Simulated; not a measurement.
# Cu2Ga2S4, PBEsol with spin-orbit coupling: a self-consistent calculation at fixed positions

Program: an electronic-structure code (development build), plane waves with its own PAW datasets. The cell matches entry 9009928 of the Crystallography Open Database, at 0.986 times its volume per atom.

## Input

Lengths are in Å, energies in eV and positions fractional. Keys for the starting density, mixing and convergence are left out.

```yaml
crystal:
  lattice:
    - [0.0, 5.325375, 0.0]
    - [5.325375, 0.0, 0.0]
    - [2.662688, 2.662688, -5.214907]
  atoms:
    - { symbol: Cu, position: [0.0, 0.0, 0.0], spin: 1, spin_axis: [0.41395, 0.41395, -0.81073] }
    - { symbol: Cu, position: [0.75, 0.25, 0.5], spin: 1, spin_axis: [0.41395, 0.41395, -0.81073] }
    - { symbol: Ga, position: [0.5, 0.5, 0.0] }
    - { symbol: Ga, position: [0.25, 0.75, 0.5] }
    - { symbol: S, position: [0.375, 0.397, 0.75] }
    - { symbol: S, position: [0.603, 0.125, 0.25] }
    - { symbol: S, position: [0.875, 0.853, 0.75] }
    - { symbol: S, position: [0.147, 0.625, 0.25] }
kpoints:
  mp_grid: { grid: [4, 4, 4], shift: [0.0, 0.0, 0.5] }
magnetization:
  noncollinear: true
  spin_orbit: true
scf:
  occupations: { method: fermi_dirac }
hamiltonian:
  pseudopotentials: { kind: paw_fr }
  xc: pbesol
basis:
  ecutwfc: 420
```

## Result

- Free energy: -24208.8660 eV per cell, -3026.1082 eV per atom (its zero depends on the PAW datasets)
- Energy extrapolated to zero smearing: -24208.8659 eV per cell
- Valence electrons: 88
- k-points at the start of the run: 32
- Spin: spinor wavefunctions, with every site's spin moment under 0.01 μB

Electrons near each atom are the smooth valence density's integral over a sphere (radii in Å: Cu 1.40, Ga 1.40, S 1.32). The spheres may overlap, only waves up to 11 Å⁻¹ are summed, and the values aren't ionic charges.

| Atom | Electrons |
|---|---|
| Cu 1 | 18.69 |
| Cu 2 | 18.69 |
| Ga 3 | 12.65 |
| Ga 4 | 12.65 |
| S 5 | 5.50 |
| S 6 | 5.50 |
| S 7 | 5.50 |
| S 8 | 5.50 |

Long-wave Fourier components of the smooth valence density, as its integral over the cell times exp(-iG·r), in electrons:

| h k l | d, Å | Re | Im |
|---|---|---|---|
| 0 1 1 | 4.743 | 5.17 | 5.17 |
| 1 0 1 | 4.743 | 5.17 | -5.17 |
| 0 1 0 | 4.743 | 5.17 | -5.17 |
| 1 0 0 | 4.743 | 5.17 | 5.17 |
| 1 1 2 | 3.053 | 47.6 | -10.7 |
| 1 -1 1 | 3.053 | 47.6 | 10.7 |
| 1 -1 -1 | 3.053 | 47.6 | -10.7 |
| 1 1 0 | 3.053 | 47.6 | 10.7 |
| 0 1 2 | 2.911 | 6.04 | -6.04 |
| 1 0 2 | 2.911 | 6.04 | 6.04 |
| 0 1 -1 | 2.911 | 6.04 | 6.04 |
| 1 0 -1 | 2.911 | 6.04 | -6.04 |
| 0 2 1 | 2.663 | 36.3 | 0.00 |
| 2 0 1 | 2.663 | 36.3 | 0.00 |

This state isn't known to be the ground state.
